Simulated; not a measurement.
# Pr2Br2O4H4, PBEsol: a self-consistent calculation at fixed positions

Program: an electronic-structure code (development build), plane waves with its own PAW datasets. The cell is a known structure type with other elements put in, then strained and with its atoms displaced. It was generated, and needn't be a real material.

## Input

Lengths are in Å, energies in eV and positions fractional. Keys for the starting density, mixing and convergence are left out.

```yaml
crystal:
  lattice:
    - [6.605392, 0.03776, -0.040031]
    - [0.021757, 3.755107, -0.047321]
    - [-1.943365, -0.094454, 6.703983]
  atoms:
    - { symbol: Pr, position: [0.286325, 0.244077, 0.115771] }
    - { symbol: Pr, position: [0.7334, 0.748461, 0.892264] }
    - { symbol: Br, position: [0.22927, 0.751505, 0.416543] }
    - { symbol: Br, position: [0.746901, 0.255072, 0.557892] }
    - { symbol: O, position: [0.111417, 0.763885, 0.901236] }
    - { symbol: O, position: [0.898303, 0.278961, 0.093119] }
    - { symbol: H, position: [0.126951, 0.766796, 0.768034] }
    - { symbol: H, position: [0.860069, 0.272147, 0.243191] }
    - { symbol: O, position: [0.542256, 0.768087, 0.158951] }
    - { symbol: O, position: [0.458452, 0.242161, 0.851773] }
    - { symbol: H, position: [0.66036, 0.727749, 0.296348] }
    - { symbol: H, position: [0.351796, 0.258867, 0.711216] }
kpoints:
  mp_grid: { grid: [3, 5, 3], shift: [0.0, 0.0, 0.5] }
magnetization:
  spin_polarized: false
scf:
  occupations: { method: fermi_dirac }
  lower_state_search: "off"
hamiltonian:
  pseudopotentials: { kind: paw }
  xc: pbesol
basis:
  ecutwfc: 420
```

## Result

- Free energy: -21473.3982 eV per cell, -1789.4498 eV per atom (its zero depends on the PAW datasets)
- Energy extrapolated to zero smearing: -21472.8914 eV per cell
- Valence electrons: 68
- k-points at the start of the run: 23
- Spin: not polarised

Electrons near each atom are the smooth valence density's integral over a sphere (radii in Å: Pr 1.40, Br 1.40, O 0.95, H 0.66). The spheres may overlap, only waves up to 11 Å⁻¹ are summed, and the values aren't ionic charges.

| Atom | Electrons |
|---|---|
| Pr 1 | 10.39 |
| Pr 2 | 10.37 |
| Br 3 | 6.14 |
| Br 4 | 6.11 |
| O 5 | 5.84 |
| O 6 | 5.71 |
| H 7 | 1.05 |
| H 8 | 0.68 |
| O 9 | 5.75 |
| O 10 | 5.76 |
| H 11 | 0.83 |
| H 12 | 0.88 |

Long-wave Fourier components of the smooth valence density, as its integral over the cell times exp(-iG·r), in electrons:

| h k l | d, Å | Re | Im |
|---|---|---|---|
| 0 0 1 | 6.691 | 21.1 | -1.32 |
| 1 0 0 | 6.333 | -4.71 | 0.06 |
| 1 0 -1 | 5.434 | 6.63 | -0.88 |
| 1 0 1 | 4.059 | -7.05 | 0.32 |
| 0 1 0 | 3.754 | 0.32 | 0.08 |
| 1 0 -2 | 3.381 | 5.25 | 0.48 |
| 0 0 2 | 3.345 | 4.48 | 1.13 |
| 0 1 -1 | 3.309 | 3.10 | -0.22 |
| 2 0 -1 | 3.240 | -0.20 | 1.88 |
| 0 1 1 | 3.240 | -2.47 | 0.52 |
| 1 1 0 | 3.235 | -3.50 | -0.01 |
| 1 -1 0 | 3.224 | 1.29 | -2.48 |
| 2 0 0 | 3.167 | -7.78 | 0.31 |
| 1 1 -1 | 3.124 | -0.25 | -1.30 |

This state isn't known to be the ground state.
